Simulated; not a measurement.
# CoPtO3, r2SCAN: a self-consistent calculation at fixed positions

Program: an electronic-structure code (development build), plane waves with its own PAW datasets. The cell is a known structure type with other elements put in, then strained and with its atoms displaced. It was generated, and needn't be a real material.

## Input

Lengths are in Å, energies in eV and positions fractional. Keys for the starting density, mixing and convergence are left out.

```yaml
crystal:
  lattice:
    - [3.594877, 0.026983, -0.032658]
    - [0.026983, 3.453562, 0.085173]
    - [-0.032658, 0.085173, 3.440637]
  atoms:
    - { symbol: Co, position: [0.506997, 0.478084, 0.49102] }
    - { symbol: Pt, position: [0.979658, 0.011577, 0.023376] }
    - { symbol: O, position: [0.444039, 0.493421, 0.027569] }
    - { symbol: O, position: [0.019136, 0.530558, 0.526739] }
    - { symbol: O, position: [0.487528, 0.998967, 0.497625] }
kpoints:
  mp_grid: { grid: [5, 5, 5], shift: [0.0, 0.0, 0.0] }
magnetization:
  spin_polarized: true
scf:
  occupations: { method: fermi_dirac, width: 0.0303 }
hamiltonian:
  pseudopotentials: { kind: paw }
  xc: r2scan
basis:
  ecutwfc: 500
```

## Result

- Free energy: -19364.5700 eV per cell, -3872.9140 eV per atom (its zero depends on the PAW datasets)
- Energy extrapolated to zero smearing: -19364.5647 eV per cell
- Valence electrons: 53
- k-points at the start of the run: 63
- Spin: collinear
- Total spin moment of the cell: about 2.0 μB

Electrons near each atom are the smooth valence density's integral over a sphere (radii in Å: Co 1.39, Pt 1.40, O 0.95). The spheres may overlap, only waves up to 11 Å⁻¹ are summed, and the values aren't ionic charges. The spin moments are the program's own, from other spheres that don't overlap.

| Atom | Electrons | Spin moment, μB |
|---|---|---|
| Co 1 | 20.11 | 0.35 |
| Pt 2 | 16.66 | 0.79 |
| O 3 | 5.88 | 0.27 |
| O 4 | 5.75 | 0.12 |
| O 5 | 5.85 | 0.28 |

Long-wave Fourier components of the smooth valence density, as its integral over the cell times exp(-iG·r), in electrons:

| h k l | d, Å | Re | Im |
|---|---|---|---|
| 1 0 0 | 3.594 | -5.68 | -0.46 |
| 0 1 0 | 3.450 | -5.67 | -1.95 |
| 0 0 1 | 3.437 | -5.99 | -2.60 |
| 1 1 0 | 2.509 | 16.2 | 3.89 |
| 1 0 -1 | 2.508 | 16.5 | -0.59 |
| 0 1 1 | 2.498 | 15.6 | -0.68 |
| 1 -1 0 | 2.469 | 15.6 | 0.35 |
| 1 0 1 | 2.461 | 16.3 | 0.74 |
| 0 1 -1 | 2.377 | 15.6 | 0.66 |
| 1 -1 -1 | 2.053 | 5.77 | 7.03 |
| 1 1 1 | 2.049 | 5.98 | -2.57 |
| 1 1 -1 | 2.005 | 5.43 | 2.37 |
| 1 -1 1 | 1.961 | 5.74 | 1.88 |
| 2 0 0 | 1.797 | 20.7 | 2.06 |

This state isn't known to be the ground state.
